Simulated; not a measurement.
# C2H, PBE: a self-consistent calculation at fixed positions

Program: an electronic-structure code (development build), plane waves with its own PAW datasets. The system is an isolated atom, molecule or cluster in a periodic box.

## Input

Lengths are in Å, energies in eV and positions fractional. Keys for the starting density, mixing and convergence are left out.

```yaml
crystal:
  lattice:
    - [10.314136, 0.0, 0.0]
    - [0.0, 10.600613, 0.0]
    - [0.0, 0.0, 10.836894]
  atoms:
    - { symbol: C, position: [0.506692793, 0.505434276, 0.496016648] }
    - { symbol: C, position: [0.437573481, 0.43454966, 0.559692503], spin: 1.0 }
    - { symbol: H, position: [0.562426519, 0.56545034, 0.440307497] }
kpoints:
  mp_grid: { grid: [1, 1, 1], shift: [0.0, 0.0, 0.0] }
magnetization:
  spin_polarized: true
scf:
  occupations: { method: fermi_dirac }
hamiltonian:
  pseudopotentials: { kind: paw }
  xc: pbe
basis:
  ecutwfc: 420
```

## Result

- Free energy: -511.7139 eV per cell, -170.5713 eV per atom (its zero depends on the PAW datasets)
- Energy extrapolated to zero smearing: -511.7012 eV per cell
- Valence electrons: 9
- k-points at the start of the run: 1
- Spin: collinear
- Total spin moment of the cell: about 1.0 μB

Electrons near each atom are the smooth valence density's integral over a sphere (radii in Å: C 1.06, H 0.66). The spheres may overlap, only waves up to 11 Å⁻¹ are summed, and the values aren't ionic charges. The spin moments are the program's own, from other spheres that don't overlap.

| Atom | Electrons | Spin moment, μB |
|---|---|---|
| C 1 | 4.39 | 0.00 |
| C 2 | 3.90 | 0.30 |
| H 3 | 0.87 | 0.01 |

Long-wave Fourier components of the smooth valence density, as its integral over the cell times exp(-iG·r), in electrons:

| h k l | d, Å | Re | Im |
|---|---|---|---|
| 0 0 1 | 10.837 | -8.28 | 0.99 |
| 0 1 0 | 10.601 | -8.20 | -1.06 |
| 1 0 0 | 10.314 | -8.20 | -0.98 |
| 0 1 1 | 7.578 | 8.15 | 0.07 |
| 0 1 -1 | 7.578 | 6.97 | 1.79 |
| 1 0 1 | 7.471 | 8.13 | 0.00 |
| 1 0 -1 | 7.471 | 6.99 | 1.72 |
| 1 1 0 | 7.392 | 6.86 | 1.76 |
| 1 -1 0 | 7.392 | 8.11 | -0.07 |
| 1 1 1 | 6.107 | -7.38 | -0.93 |
| 1 1 -1 | 6.107 | -5.34 | -2.16 |
| 1 -1 1 | 6.107 | -7.45 | 0.94 |
| 1 -1 -1 | 6.107 | -7.49 | -0.81 |
| 0 0 2 | 5.418 | 6.46 | -1.56 |

This state isn't known to be the ground state.
